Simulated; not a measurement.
# Pr3Hg3, PBE: a self-consistent calculation at fixed positions

Program: an electronic-structure code (development build), plane waves with its own PAW datasets. The cell is a slab in vacuum. It was generated, and needn't be a real material.

## Input

Lengths are in Å, energies in eV and positions fractional. Keys for the starting density, mixing and convergence are left out.

```yaml
crystal:
  lattice:
    - [3.833028, 0.0, 0.0]
    - [0.010606, -3.884534, 0.0]
    - [0.0, 0.0, 22.556757]
  atoms:
    - { symbol: Pr, position: [0.499131, 0.512723, 0.041055] }
    - { symbol: Pr, position: [0.449987, 0.652818, 0.215673] }
    - { symbol: Pr, position: [0.628566, 0.446364, 0.396586] }
    - { symbol: Hg, position: [0.142059, 0.960728, 0.118016] }
    - { symbol: Hg, position: [0.088296, 0.896929, 0.302762] }
    - { symbol: Hg, position: [0.00639, 0.859533, 0.459118] }
kpoints:
  mp_grid: { grid: [5, 5, 1], shift: [0.0, 0.0, 0.0] }
magnetization:
  spin_polarized: false
scf:
  occupations: { method: fermi_dirac, width: 0.0341 }
  lower_state_search: "off"
hamiltonian:
  pseudopotentials: { kind: paw }
  xc: pbe
basis:
  ecutwfc: 420
```

## Result

- Free energy: -62239.7059 eV per cell, -10373.2843 eV per atom (its zero depends on the PAW datasets)
- Energy extrapolated to zero smearing: -62239.5834 eV per cell
- Valence electrons: 99
- k-points at the start of the run: 13
- Spin: not polarised

Electrons near each atom are the smooth valence density's integral over a sphere (radii in Å: Pr 1.40, Hg 1.40). The spheres may overlap, only waves up to 11 Å⁻¹ are summed, and the values aren't ionic charges.

| Atom | Electrons |
|---|---|
| Pr 1 | 10.43 |
| Pr 2 | 10.53 |
| Pr 3 | 10.51 |
| Hg 4 | 18.75 |
| Hg 5 | 18.73 |
| Hg 6 | 18.72 |

Long-wave Fourier components of the smooth valence density, as its integral over the cell times exp(-iG·r), in electrons:

| h k l | d, Å | Re | Im |
|---|---|---|---|
| 0 0 1 | 22.557 | -6.12 | -60.6 |
| 0 0 2 | 11.278 | 6.03 | 2.66 |
| 0 0 3 | 7.519 | -3.68 | -26.7 |
| 0 0 4 | 5.639 | -0.95 | -1.07 |
| 0 0 5 | 4.511 | -15.6 | -16.9 |
| 0 1 0 | 3.885 | 17.1 | 28.5 |
| 1 0 0 | 3.833 | 17.2 | -17.0 |
| 0 1 1 | 3.828 | 13.9 | -20.5 |
| 0 1 -1 | 3.828 | -23.1 | 5.50 |
| 1 0 1 | 3.779 | -30.1 | -20.2 |
| 1 0 -1 | 3.779 | -1.59 | -0.15 |
| 0 0 6 | 3.760 | -4.75 | 22.7 |
| 0 1 2 | 3.673 | -6.46 | -5.93 |
| 0 1 -2 | 3.673 | -1.74 | 1.29 |

This state isn't known to be the ground state.
